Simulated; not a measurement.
# YCsS2, PBE with spin-orbit coupling: a self-consistent calculation at fixed positions

Program: an electronic-structure code (development build), plane waves with its own PAW datasets. The cell is a known structure type with other elements put in, then strained and with its atoms displaced. It was generated, and needn't be a real material.

## Input

Lengths are in Å, energies in eV and positions fractional. Keys for the starting density, mixing and convergence are left out.

```yaml
crystal:
  lattice:
    - [4.081164, -0.005265, -0.000457]
    - [-2.045142, 3.529369, 0.001522]
    - [-2.042961, 1.181023, 7.678778]
  atoms:
    - { symbol: "Y", position: [0.464279, 0.510537, 0.506809] }
    - { symbol: Cs, position: [0.97355, 0.988304, 0.994258] }
    - { symbol: S, position: [0.238561, 0.792567, 0.68853] }
    - { symbol: S, position: [0.780143, 0.26501, 0.30023] }
kpoints:
  mp_grid: { grid: [5, 5, 3], shift: [0.0, 0.5, 0.0] }
magnetization:
  noncollinear: true
  spin_orbit: true
scf:
  occupations: { method: fermi_dirac }
hamiltonian:
  pseudopotentials: { kind: paw_fr }
  xc: pbe
basis:
  ecutwfc: 420
```

## Result

- Free energy: -11335.7456 eV per cell, -2833.9364 eV per atom (its zero depends on the PAW datasets)
- Energy extrapolated to zero smearing: -11335.7456 eV per cell
- Valence electrons: 32
- k-points at the start of the run: 38
- Spin: spinor wavefunctions, with every site's spin moment under 0.01 μB

Electrons near each atom are the smooth valence density's integral over a sphere (radii in Å: Y 1.40, Cs 1.40, S 1.32). The spheres may overlap, only waves up to 11 Å⁻¹ are summed, and the values aren't ionic charges.

| Atom | Electrons |
|---|---|
| Y 1 | 8.81 |
| Cs 2 | 6.74 |
| S 3 | 5.43 |
| S 4 | 5.37 |

Long-wave Fourier components of the smooth valence density, as its integral over the cell times exp(-iG·r), in electrons:

| h k l | d, Å | Re | Im |
|---|---|---|---|
| 0 0 1 | 7.678 | -5.82 | 0.50 |
| 0 0 2 | 3.839 | 5.24 | -0.64 |
| 1 -1 -1 | 3.496 | -0.88 | -1.68 |
| 1 0 0 | 3.488 | -1.13 | -0.78 |
| 0 1 0 | 3.486 | -1.54 | 0.58 |
| 1 -1 0 | 3.380 | 3.05 | 1.29 |
| 1 0 -1 | 3.374 | 3.06 | 2.66 |
| 0 1 1 | 3.373 | 3.35 | 0.68 |
| 1 -1 -2 | 3.014 | 12.8 | 2.21 |
| 1 0 1 | 3.009 | 13.0 | 1.43 |
| 0 1 -1 | 3.006 | 13.1 | -1.09 |
| 1 -1 1 | 2.804 | 0.39 | -0.48 |
| 0 1 2 | 2.801 | 0.48 | 0.79 |
| 1 0 -2 | 2.801 | 0.50 | -1.60 |

This state isn't known to be the ground state.
